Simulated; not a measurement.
# PAgBi, a composed functional: a self-consistent calculation at fixed positions

Program: an electronic-structure code (development build), plane waves with its own PAW datasets. The cell is a known structure type with other elements put in, at an estimated volume. It was generated, and needn't be a real material.

## Input

Lengths are in Å, energies in eV and positions fractional. Keys for the starting density, mixing and convergence are left out.

```yaml
crystal:
  lattice:
    - [3.774876, 0.0, 0.0]
    - [-1.887438, 3.269141, 0.0]
    - [0.0, 0.0, 5.936787]
  atoms:
    - { symbol: P, position: [0.6667, 0.3333, 0.4227] }
    - { symbol: Ag, position: [0.3333, 0.6667, 0.7214] }
    - { symbol: Bi, position: [0.0, 0.0, 0.0] }
kpoints:
  mp_grid: { grid: [6, 6, 3], shift: [0.0, 0.0, 0.5] }
magnetization:
  spin_polarized: false
scf:
  occupations: { method: fermi_dirac }
  lower_state_search: "off"
hamiltonian:
  pseudopotentials: { kind: paw }
  xc:
    exchange: { pbe: { weight: 1.0, kappa: 1.015, mu: 0.2691 } }
    correlation: pbe
basis:
  ecutwfc: 420
```

## Result

- Free energy: -20887.4634 eV per cell, -6962.4878 eV per atom (its zero depends on the PAW datasets)
- Energy extrapolated to zero smearing: -20887.4311 eV per cell
- Valence electrons: 39
- k-points at the start of the run: 34
- Spin: not polarised

Electrons near each atom are the smooth valence density's integral over a sphere (radii in Å: P 1.39, Ag 1.40, Bi 1.40). The spheres may overlap, only waves up to 11 Å⁻¹ are summed, and the values aren't ionic charges.

| Atom | Electrons |
|---|---|
| P 1 | 4.02 |
| Ag 2 | 18.15 |
| Bi 3 | 12.80 |

Long-wave Fourier components of the smooth valence density, as its integral over the cell times exp(-iG·r), in electrons:

| h k l | d, Å | Re | Im |
|---|---|---|---|
| 0 0 1 | 5.937 | 5.92 | 14.8 |
| 0 1 0 | 3.269 | 0.86 | 9.80 |
| 1 0 0 | 3.269 | 0.86 | -9.80 |
| 1 -1 0 | 3.269 | 0.86 | 9.80 |
| 0 0 2 | 2.968 | -3.02 | -2.93 |
| 0 1 1 | 2.864 | -1.79 | -6.32 |
| 0 1 -1 | 2.864 | 20.2 | 4.94 |
| 1 0 1 | 2.864 | 20.2 | -4.94 |
| 1 0 -1 | 2.864 | -1.79 | 6.32 |
| 1 -1 1 | 2.864 | -1.79 | -6.33 |
| 1 -1 -1 | 2.864 | 20.2 | 4.95 |
| 0 1 2 | 2.198 | 12.6 | -6.49 |
| 0 1 -2 | 2.198 | 6.27 | -9.29 |
| 1 0 2 | 2.198 | 6.27 | 9.29 |

This state isn't known to be the ground state.
